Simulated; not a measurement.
# O4N4Nb4, a composed functional: a self-consistent calculation at fixed positions

Program: an electronic-structure code (development build), plane waves with its own PAW datasets. The cell is strained, with displaced atoms. It was generated, and needn't be a real material.

## Input

Lengths are in Å, energies in eV and positions fractional. Keys for the starting density, mixing and convergence are left out.

```yaml
crystal:
  lattice:
    - [5.088217, -0.00241, 0.015719]
    - [-0.00244, 5.201977, -0.002364]
    - [-0.928054, -0.001953, 5.225187]
  atoms:
    - { symbol: O, position: [0.062755, 0.334055, 0.336971] }
    - { symbol: O, position: [0.921885, 0.811991, 0.119304] }
    - { symbol: O, position: [0.963613, 0.685555, 0.679373] }
    - { symbol: O, position: [0.054259, 0.171318, 0.861636] }
    - { symbol: "N", position: [0.439255, 0.743881, 0.479692] }
    - { symbol: "N", position: [0.565867, 0.234853, 0.010852] }
    - { symbol: "N", position: [0.543029, 0.265691, 0.532774] }
    - { symbol: "N", position: [0.461488, 0.731497, 0.961323] }
    - { symbol: Nb, position: [0.294942, 0.0656, 0.250863] }
    - { symbol: Nb, position: [0.726413, 0.551413, 0.265076] }
    - { symbol: Nb, position: [0.735691, 0.961982, 0.816506] }
    - { symbol: Nb, position: [0.319199, 0.472351, 0.694381] }
kpoints:
  mp_grid: { grid: [4, 4, 4], shift: [0.0, 0.0, 0.5] }
magnetization:
  spin_polarized: false
scf:
  occupations: { method: gaussian, width: 0.0147 }
  lower_state_search: "off"
hamiltonian:
  pseudopotentials: { kind: paw }
  xc: { exchange: pbe, correlation: pbe }
basis:
  ecutwfc: 420
```

## Result

- Free energy: -22022.9706 eV per cell, -1835.2475 eV per atom (its zero depends on the PAW datasets)
- Energy extrapolated to zero smearing: -22022.9706 eV per cell
- Valence electrons: 96
- k-points at the start of the run: 32
- Spin: not polarised

Electrons near each atom are the smooth valence density's integral over a sphere (radii in Å: O 0.95, N 1.02, Nb 1.40). The spheres may overlap, only waves up to 11 Å⁻¹ are summed, and the values aren't ionic charges.

| Atom | Electrons |
|---|---|
| O 1 | 5.79 |
| O 2 | 5.86 |
| O 3 | 5.68 |
| O 4 | 5.71 |
| N 5 | 4.98 |
| N 6 | 4.95 |
| N 7 | 5.10 |
| N 8 | 5.01 |
| Nb 9 | 11.50 |
| Nb 10 | 11.56 |
| Nb 11 | 12.02 |
| Nb 12 | 11.97 |

Long-wave Fourier components of the smooth valence density, as its integral over the cell times exp(-iG·r), in electrons:

| h k l | d, Å | Re | Im |
|---|---|---|---|
| 0 0 1 | 5.228 | 2.03 | 0.57 |
| 0 1 0 | 5.202 | -1.44 | 0.38 |
| 1 0 0 | 5.013 | -5.71 | 1.27 |
| 1 0 -1 | 3.975 | 3.04 | 7.98 |
| 0 1 -1 | 3.689 | 14.5 | 1.03 |
| 0 1 1 | 3.686 | 9.71 | 2.24 |
| 1 -1 0 | 3.611 | 11.8 | -0.06 |
| 1 1 0 | 3.608 | -7.82 | 2.45 |
| 1 0 1 | 3.343 | 2.56 | 6.56 |
| 1 -1 -1 | 3.159 | 24.9 | 0.73 |
| 1 1 -1 | 3.158 | 25.2 | -5.82 |
| 1 -1 1 | 2.814 | -14.8 | 1.85 |
| 1 1 1 | 2.810 | -19.5 | 7.68 |
| 0 0 2 | 2.614 | -12.7 | 2.64 |

This state isn't known to be the ground state.
